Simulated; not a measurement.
# F6NbK2P, a composed functional +U: a self-consistent calculation at fixed positions

Program: an electronic-structure code (development build), plane waves with its own PAW datasets. The cell is a crystal's, with a point defect. It was generated, and needn't be a real material.

## Input

Lengths are in Å, energies in eV and positions fractional. Keys for the starting density, mixing and convergence are left out.

```yaml
crystal:
  lattice:
    - [5.957942, 0.195321, 0.010813]
    - [-2.809819, 4.940128, -0.207744]
    - [0.008809, -0.190345, 4.86021]
  atoms:
    - { symbol: F, position: [0.166668, 0.841501, 0.242993] }
    - { symbol: F, position: [0.150438, 0.305214, 0.240683] }
    - { symbol: F, position: [0.677275, 0.82979, 0.252113] }
    - { symbol: F, position: [0.844186, 0.158807, 0.766877] }
    - { symbol: F, position: [0.317592, 0.159751, 0.758904] }
    - { symbol: F, position: [0.853567, 0.693178, 0.766788] }
    - { symbol: Nb, position: [0.010386, 0.012334, 0.01349] }
    - { symbol: K, position: [0.33678, 0.670533, 0.681009] }
    - { symbol: K, position: [0.668315, 0.321675, 0.323637] }
    - { symbol: P, position: [0.995279, 0.989609, 0.528015] }
kpoints:
  mp_grid: { grid: [4, 4, 4], shift: [0.5, 0.5, 0.5] }
magnetization:
  spin_polarized: false
scf:
  occupations: { method: cold, width: 0.1037 }
  lower_state_search: "off"
hamiltonian:
  pseudopotentials: { kind: paw }
  xc: { exchange: { rpw86: 0.24, b88: 0.76 }, correlation: pbe }
  hubbard:
    projectors: all-electron-ortho-atomic
    sites: [{ species: Nb, l: d, u_eff: 3.27 }]
total_charge: -1
basis:
  ecutwfc: 420
```

## Result

- Free energy: -13277.4787 eV per cell, -1327.7479 eV per atom (its zero depends on the PAW datasets)
- Energy extrapolated to zero smearing: -13277.4796 eV per cell
- Valence electrons: 79
- k-points at the start of the run: 32
- Spin: not polarised

Electrons near each atom are the smooth valence density's integral over a sphere (radii in Å: F 0.96, Nb 1.40, K 1.40, P 1.39). The spheres may overlap, only waves up to 11 Å⁻¹ are summed, and the values aren't ionic charges.

| Atom | Electrons |
|---|---|
| F 1 | 6.79 |
| F 2 | 6.91 |
| F 3 | 6.75 |
| F 4 | 6.81 |
| F 5 | 6.78 |
| F 6 | 6.84 |
| Nb 7 | 12.94 |
| K 8 | 7.87 |
| K 9 | 7.87 |
| P 10 | 5.36 |

Eigenvalues of the Hubbard occupation matrices (for one spin):

- Nb 7 4d: 0.14 0.18 0.23 0.61 0.89

Long-wave Fourier components of the smooth valence density, as its integral over the cell times exp(-iG·r), in electrons:

| h k l | d, Å | Re | Im |
|---|---|---|---|
| 1 0 0 | 5.273 | 15.7 | -0.86 |
| 0 1 0 | 5.018 | 16.2 | -0.49 |
| 1 -1 0 | 4.974 | 14.8 | 0.21 |
| 0 0 1 | 4.849 | 2.93 | -0.29 |
| 0 1 -1 | 3.634 | 8.63 | -0.70 |
| 1 0 -1 | 3.633 | 8.91 | -0.80 |
| 1 -1 1 | 3.554 | 9.03 | 0.03 |
| 1 0 1 | 3.508 | 9.30 | -0.46 |
| 1 -1 -1 | 3.395 | 7.96 | -0.11 |
| 0 1 1 | 3.356 | 8.17 | -1.24 |
| 1 1 0 | 3.002 | 8.29 | -1.62 |
| 2 -1 0 | 2.974 | 8.12 | -0.55 |
| 1 -2 0 | 2.836 | 7.17 | -0.11 |
| 2 0 0 | 2.636 | -10.8 | -0.44 |

This state isn't known to be the ground state.
